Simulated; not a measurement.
# Lu2Ru4, PBE +U with spin-orbit coupling: a self-consistent calculation at fixed positions

Program: an electronic-structure code (development build), plane waves with its own PAW datasets. The cell is a known structure type with other elements put in, at an estimated volume. It was generated, and needn't be a real material.

## Input

Lengths are in Å, energies in eV and positions fractional. Keys for the starting density, mixing and convergence are left out.

```yaml
crystal:
  lattice:
    - [0.0, 3.748754, 3.748754]
    - [3.748754, 0.0, 3.748754]
    - [3.748754, 3.748754, 0.0]
  atoms:
    - { symbol: Lu, position: [0.0, 0.0, 0.0] }
    - { symbol: Lu, position: [0.25, 0.25, 0.25] }
    - { symbol: Ru, position: [0.625, 0.625, 0.625] }
    - { symbol: Ru, position: [0.125, 0.625, 0.625] }
    - { symbol: Ru, position: [0.625, 0.625, 0.125] }
    - { symbol: Ru, position: [0.625, 0.125, 0.625] }
kpoints:
  mp_grid: { grid: [4, 4, 4], shift: [0.0, 0.0, 0.0] }
magnetization:
  noncollinear: true
  spin_orbit: true
scf:
  occupations: { method: fermi_dirac }
hamiltonian:
  pseudopotentials: { kind: paw_fr }
  xc: pbe
  hubbard:
    projectors: all-electron-ortho-atomic
    sites: [{ species: Lu, l: f, u_eff: 4.22 }]
basis:
  ecutwfc: 420
```

## Result

- Free energy: -53022.0943 eV per cell, -8837.0157 eV per atom (its zero depends on the PAW datasets)
- Energy extrapolated to zero smearing: -53021.9651 eV per cell
- Valence electrons: 114
- k-points at the start of the run: 8
- Spin: spinor wavefunctions, with every site's spin moment under 0.01 μB

Electrons near each atom are the smooth valence density's integral over a sphere (radii in Å: Lu 1.40, Ru 1.40). The spheres may overlap, only waves up to 11 Å⁻¹ are summed, and the values aren't ionic charges.

| Atom | Electrons |
|---|---|
| Lu 1 | 22.97 |
| Lu 2 | 22.97 |
| Ru 3 | 15.28 |
| Ru 4 | 15.28 |
| Ru 5 | 15.28 |
| Ru 6 | 15.28 |

Eigenvalues of the Hubbard occupation matrices (spin and orbital together):

- Lu 1 4f: 1.00 1.00 1.00 1.00 1.00 1.00 1.00 1.00 1.00 1.00 1.00 1.00 1.00 1.00
- Lu 2 4f: 1.00 1.00 1.00 1.00 1.00 1.00 1.00 1.00 1.00 1.00 1.00 1.00 1.00 1.00

Long-wave Fourier components of the smooth valence density, as the integral over the cell of the density times exp(-iG·r), in electrons:

| h k l | d, Å | Re | Im |
|---|---|---|---|
| 0 1 0 | 4.329 | 2.87 | -2.87 |
| 1 0 0 | 4.329 | 2.87 | -2.87 |
| 1 1 1 | 4.329 | 2.87 | 2.87 |
| 0 0 1 | 4.329 | 2.87 | -2.87 |
| 1 -1 0 | 2.651 | 31.6 | 0.00 |
| 0 1 -1 | 2.651 | 31.6 | 0.00 |
| 1 0 -1 | 2.651 | 31.6 | 0.00 |
| 1 2 1 | 2.651 | 31.6 | 0.00 |
| 2 1 1 | 2.651 | 31.6 | 0.00 |
| 1 1 2 | 2.651 | 31.6 | 0.00 |
| 1 2 0 | 2.261 | 23.9 | 23.9 |
| 1 -1 1 | 2.261 | 23.9 | -23.9 |
| 1 -1 -1 | 2.261 | 23.9 | 23.9 |
| 2 1 0 | 2.261 | 23.9 | 23.9 |

This state isn't known to be the ground state.
